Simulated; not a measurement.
# Ti2As2Te2, PBE: a self-consistent calculation at fixed positions

Program: an electronic-structure code (development build), plane waves with its own PAW datasets. The cell is strained, with displaced atoms. It was generated, and needn't be a real material.

## Input

Lengths are in Å, energies in eV and positions fractional. Keys for the starting density, mixing and convergence are left out.

```yaml
crystal:
  lattice:
    - [0.025678, 5.145274, 0.026467]
    - [3.500739, 0.017479, -0.01203]
    - [1.784747, 2.549121, -6.242283]
  atoms:
    - { symbol: Ti, position: [0.105367, 0.603487, 0.771031], spin: 1, spin_axis: [0.64278, -0.16655, -0.74773] }
    - { symbol: Ti, position: [0.868522, 0.350719, 0.250856], spin: 1, spin_axis: [-0.87306, 0.16246, 0.45975] }
    - { symbol: As, position: [0.242244, 0.025198, 0.992389] }
    - { symbol: As, position: [0.754727, 0.020203, 0.993093] }
    - { symbol: Te, position: [0.303372, 0.305319, 0.42005] }
    - { symbol: Te, position: [0.714416, 0.727842, 0.579002] }
kpoints:
  mp_grid: { grid: [4, 5, 3], shift: [0.5, 0.5, 0.0] }
magnetization:
  noncollinear: true
  spin_orbit: false
scf:
  occupations: { method: fermi_dirac, width: 0.0141 }
hamiltonian:
  pseudopotentials: { kind: paw }
  xc: pbe
basis:
  ecutwfc: 420
```

## Result

- Free energy: -28674.9922 eV per cell, -4779.1654 eV per atom (its zero depends on the PAW datasets)
- Energy extrapolated to zero smearing: -28674.9922 eV per cell
- Valence electrons: 86
- k-points at the start of the run: 30
- Spin: spinor wavefunctions, with every site's spin moment under 0.01 μB

Electrons near each atom are the smooth valence density's integral over a sphere (radii in Å: Ti 1.40, As 1.40, Te 1.40). The spheres may overlap, only waves up to 11 Å⁻¹ are summed, and the values aren't ionic charges.

| Atom | Electrons |
|---|---|
| Ti 1 | 11.21 |
| Ti 2 | 11.14 |
| As 3 | 14.29 |
| As 4 | 14.30 |
| Te 5 | 14.25 |
| Te 6 | 14.28 |

Long-wave Fourier components of the smooth valence density, as its integral over the cell times exp(-iG·r), in electrons:

| h k l | d, Å | Re | Im |
|---|---|---|---|
| 0 0 1 | 6.249 | 3.91 | 1.07 |
| 1 0 0 | 4.775 | 8.18 | 1.55 |
| 1 0 1 | 4.740 | 9.44 | 0.53 |
| 0 1 1 | 3.377 | 4.22 | -2.51 |
| 0 1 0 | 3.365 | 5.33 | -4.18 |
| 1 0 -1 | 3.254 | 5.21 | -2.36 |
| 1 0 2 | 3.221 | 4.12 | 0.02 |
| 0 0 2 | 3.125 | 16.2 | 4.01 |
| 1 1 1 | 2.908 | 4.51 | -5.19 |
| 1 -1 0 | 2.881 | 5.09 | 1.94 |
| 0 1 2 | 2.689 | 38.2 | -2.07 |
| 0 1 -1 | 2.671 | 38.1 | -2.77 |
| 1 1 0 | 2.636 | -14.2 | 2.13 |
| 1 1 2 | 2.636 | -15.3 | 2.12 |

This state isn't known to be the ground state.
